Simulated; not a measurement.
# LuRu2Si2, r2SCAN: a self-consistent calculation at fixed positions

Program: an electronic-structure code (development build), plane waves with its own PAW datasets. The cell is strained, with displaced atoms. It was generated, and needn't be a real material.

## Input

Lengths are in Å, energies in eV and positions fractional. Keys for the starting density, mixing and convergence are left out.

```yaml
crystal:
  lattice:
    - [0.000831, 4.219261, 0.004656]
    - [4.236403, 0.000831, 0.00851]
    - [2.108924, 2.104742, -4.794565]
  atoms:
    - { symbol: Lu, position: [0.011283, 0.976396, 0.994603] }
    - { symbol: Ru, position: [0.736397, 0.253283, 0.487866] }
    - { symbol: Ru, position: [0.260063, 0.753694, 0.495986] }
    - { symbol: Si, position: [0.310834, 0.283857, 0.433427] }
    - { symbol: Si, position: [0.719707, 0.730929, 0.552194] }
kpoints:
  mp_grid: { grid: [5, 5, 4], shift: [0.0, 0.0, 0.5] }
magnetization:
  spin_polarized: false
scf:
  occupations: { method: cold, width: 0.0105 }
  lower_state_search: "off"
hamiltonian:
  pseudopotentials: { kind: paw }
  xc: r2scan
basis:
  ecutwfc: 500
```

## Result

- Free energy: -27800.4854 eV per cell, -5560.0971 eV per atom (its zero depends on the PAW datasets)
- Energy extrapolated to zero smearing: -27800.4853 eV per cell
- Valence electrons: 65
- k-points at the start of the run: 50
- Spin: not polarised

Electrons near each atom are the smooth valence density's integral over a sphere (radii in Å: Lu 1.40, Ru 1.40, Si 1.40). The spheres may overlap, only waves up to 11 Å⁻¹ are summed, and the values aren't ionic charges.

| Atom | Electrons |
|---|---|
| Lu 1 | 22.81 |
| Ru 2 | 16.23 |
| Ru 3 | 16.16 |
| Si 4 | 5.42 |
| Si 5 | 5.11 |

Long-wave Fourier components of the smooth valence density, as its integral over the cell times exp(-iG·r), in electrons:

| h k l | d, Å | Re | Im |
|---|---|---|---|
| 0 0 1 | 4.801 | -9.63 | -0.82 |
| 0 1 0 | 3.882 | 18.7 | 2.90 |
| 0 1 1 | 3.870 | 17.7 | 3.51 |
| 1 0 0 | 3.866 | 16.5 | -1.28 |
| 1 0 1 | 3.860 | 21.5 | -0.56 |
| 1 1 1 | 2.990 | -0.29 | 0.86 |
| 1 -1 0 | 2.989 | -0.63 | -4.55 |
| 0 1 -1 | 2.559 | 16.3 | 1.69 |
| 1 0 -1 | 2.553 | 16.9 | -1.78 |
| 0 1 2 | 2.549 | 16.5 | 3.35 |
| 1 0 2 | 2.547 | 13.7 | -0.27 |
| 1 1 0 | 2.543 | 30.6 | 1.23 |
| 1 -1 1 | 2.539 | 30.2 | -1.44 |
| 1 -1 -1 | 2.536 | 30.1 | -4.01 |

This state isn't known to be the ground state.
